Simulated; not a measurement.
# GeRb2F6, a composed functional: a self-consistent calculation at fixed positions

Program: an electronic-structure code (development build), plane waves with its own PAW datasets. The cell is a known structure type with other elements put in, then strained and with its atoms displaced. It was generated, and needn't be a real material.

## Input

Lengths are in Å, energies in eV and positions fractional. Keys for the starting density, mixing and convergence are left out.

```yaml
crystal:
  lattice:
    - [0.059145, 4.429721, 4.608029]
    - [4.556176, -0.020009, 4.687183]
    - [4.505167, 4.457867, 0.030999]
  atoms:
    - { symbol: Ge, position: [0.00361, 0.982996, 0.02092] }
    - { symbol: Rb, position: [0.221644, 0.260177, 0.251651] }
    - { symbol: Rb, position: [0.722973, 0.791951, 0.749995] }
    - { symbol: F, position: [0.80077, 0.226724, 0.152426] }
    - { symbol: F, position: [0.170915, 0.802793, 0.20589] }
    - { symbol: F, position: [0.175173, 0.81746, 0.804534] }
    - { symbol: F, position: [0.830977, 0.203987, 0.793154] }
    - { symbol: F, position: [0.20566, 0.180978, 0.80695] }
    - { symbol: F, position: [0.836023, 0.794756, 0.199947] }
kpoints:
  mp_grid: { grid: [2, 2, 2], shift: [0, 0, 0] }
magnetization:
  spin_polarized: false
scf:
  occupations: { method: fermi_dirac, width: 0.0134 }
hamiltonian:
  pseudopotentials: { kind: paw }
  xc:
    exchange: hjs_pbesol
    correlation: pbesol
    exx: { coeff: 0.18, omega: 0.219 }
basis:
  ecutwfc: 420
```

## Result

The hybrid ran on the mesh above. Its free energy and density were then corrected to a 4×4×4 mesh, by adding the change that a PBEsol run showed between the two meshes.

- Free energy: -15539.0690 eV per cell, -1726.5632 eV per atom (its zero depends on the PAW datasets)
- Valence electrons: 74
- k-points at the start of the run: 8
- Spin: not polarised

Electrons near each atom are the smooth valence density's integral over a sphere (radii in Å: Ge 1.40, Rb 1.40, F 0.96). The spheres may overlap, only waves up to 11 Å⁻¹ are summed, and the values aren't ionic charges.

| Atom | Electrons |
|---|---|
| Ge 1 | 17.29 |
| Rb 2 | 7.42 |
| Rb 3 | 7.43 |
| F 4 | 6.81 |
| F 5 | 6.95 |
| F 6 | 6.82 |
| F 7 | 6.78 |
| F 8 | 6.76 |
| F 9 | 6.88 |

Long-wave Fourier components of the smooth valence density, as its integral over the cell times exp(-iG·r), in electrons:

| h k l | d, Å | Re | Im |
|---|---|---|---|
| 0 1 0 | 5.284 | 25.2 | 0.65 |
| 1 1 1 | 5.253 | 26.5 | -0.75 |
| 0 0 1 | 5.207 | 25.4 | -0.62 |
| 1 0 0 | 5.164 | 28.3 | -0.59 |
| 1 1 0 | 4.631 | 15.1 | 0.14 |
| 0 1 1 | 4.500 | 15.6 | 2.27 |
| 1 0 1 | 4.454 | 15.1 | -2.95 |
| 1 2 1 | 3.267 | 12.8 | -0.76 |
| 0 1 -1 | 3.227 | 10.9 | -2.83 |
| 2 1 1 | 3.193 | 15.9 | 4.38 |
| 1 0 -1 | 3.189 | 14.0 | 3.90 |
| 1 1 2 | 3.169 | 13.9 | -4.20 |
| 1 -1 0 | 3.162 | 12.6 | -2.65 |
| 1 2 0 | 2.802 | 0.85 | 1.32 |

This state isn't known to be the ground state.
